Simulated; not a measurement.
# Ir2S2Fe2O2, a composed functional: a self-consistent calculation at fixed positions

Program: an electronic-structure code (development build), plane waves with its own PAW datasets. The cell is a known structure type with other elements put in, at an estimated volume. It was generated, and needn't be a real material.

## Input

Lengths are in Å, energies in eV and positions fractional. Keys for the starting density, mixing and convergence are left out.

```yaml
crystal:
  lattice:
    - [3.905928, 0.0, 0.0]
    - [0.0, 3.905928, 0.0]
    - [0.0, 0.0, 8.835068]
  atoms:
    - { symbol: Ir, position: [0.75, 0.25, 0.5] }
    - { symbol: Ir, position: [0.25, 0.75, 0.5] }
    - { symbol: S, position: [0.25, 0.25, 0.3442] }
    - { symbol: S, position: [0.75, 0.75, 0.6558] }
    - { symbol: Fe, position: [0.25, 0.75, 0.0] }
    - { symbol: Fe, position: [0.75, 0.25, 0.0] }
    - { symbol: O, position: [0.25, 0.25, 0.9256] }
    - { symbol: O, position: [0.75, 0.75, 0.0744] }
kpoints:
  mp_grid: { grid: [5, 5, 2], shift: [0.0, 0.0, 0.5] }
magnetization:
  spin_polarized: false
scf:
  occupations: { method: methfessel_paxton, width: 0.0193 }
  lower_state_search: "off"
hamiltonian:
  pseudopotentials: { kind: paw }
  xc: { exchange: { b88: 0.1, pbe: 0.9 }, correlation: pbe }
basis:
  ecutwfc: 420
```

## Result

- Free energy: -35775.7600 eV per cell, -4471.9700 eV per atom (its zero depends on the PAW datasets)
- Energy extrapolated to zero smearing: -35775.7593 eV per cell
- Valence electrons: 90
- k-points at the start of the run: 6
- Spin: not polarised

Electrons near each atom are the smooth valence density's integral over a sphere (radii in Å: Ir 1.40, S 1.32, Fe 1.40, O 0.95). The spheres may overlap, only waves up to 11 Å⁻¹ are summed, and the values aren't ionic charges.

| Atom | Electrons |
|---|---|
| Ir 1 | 16.15 |
| Ir 2 | 16.15 |
| S 3 | 5.51 |
| S 4 | 5.51 |
| Fe 5 | 15.61 |
| Fe 6 | 15.61 |
| O 7 | 5.56 |
| O 8 | 5.56 |

Long-wave Fourier components of the smooth valence density, as its integral over the cell times exp(-iG·r), in electrons:

| h k l | d, Å | Re | Im |
|---|---|---|---|
| 0 0 1 | 8.835 | 3.12 | 0.00 |
| 0 0 2 | 4.418 | 55.9 | 0.00 |
| 0 1 1 | 3.572 | -0.93 | 0.00 |
| 0 1 -1 | 3.572 | 0.93 | 0.00 |
| 1 0 1 | 3.572 | -0.93 | 0.00 |
| 1 0 -1 | 3.572 | 0.93 | 0.00 |
| 0 0 3 | 2.945 | 9.07 | 0.00 |
| 0 1 2 | 2.926 | 11.5 | 0.00 |
| 0 1 -2 | 2.926 | -11.5 | 0.00 |
| 1 0 2 | 2.926 | 11.5 | 0.00 |
| 1 0 -2 | 2.926 | -11.5 | 0.00 |
| 1 1 0 | 2.762 | 27.3 | 0.00 |
| 1 -1 0 | 2.762 | -27.3 | 0.00 |
| 1 1 1 | 2.636 | -1.11 | 0.00 |

This state isn't known to be the ground state.
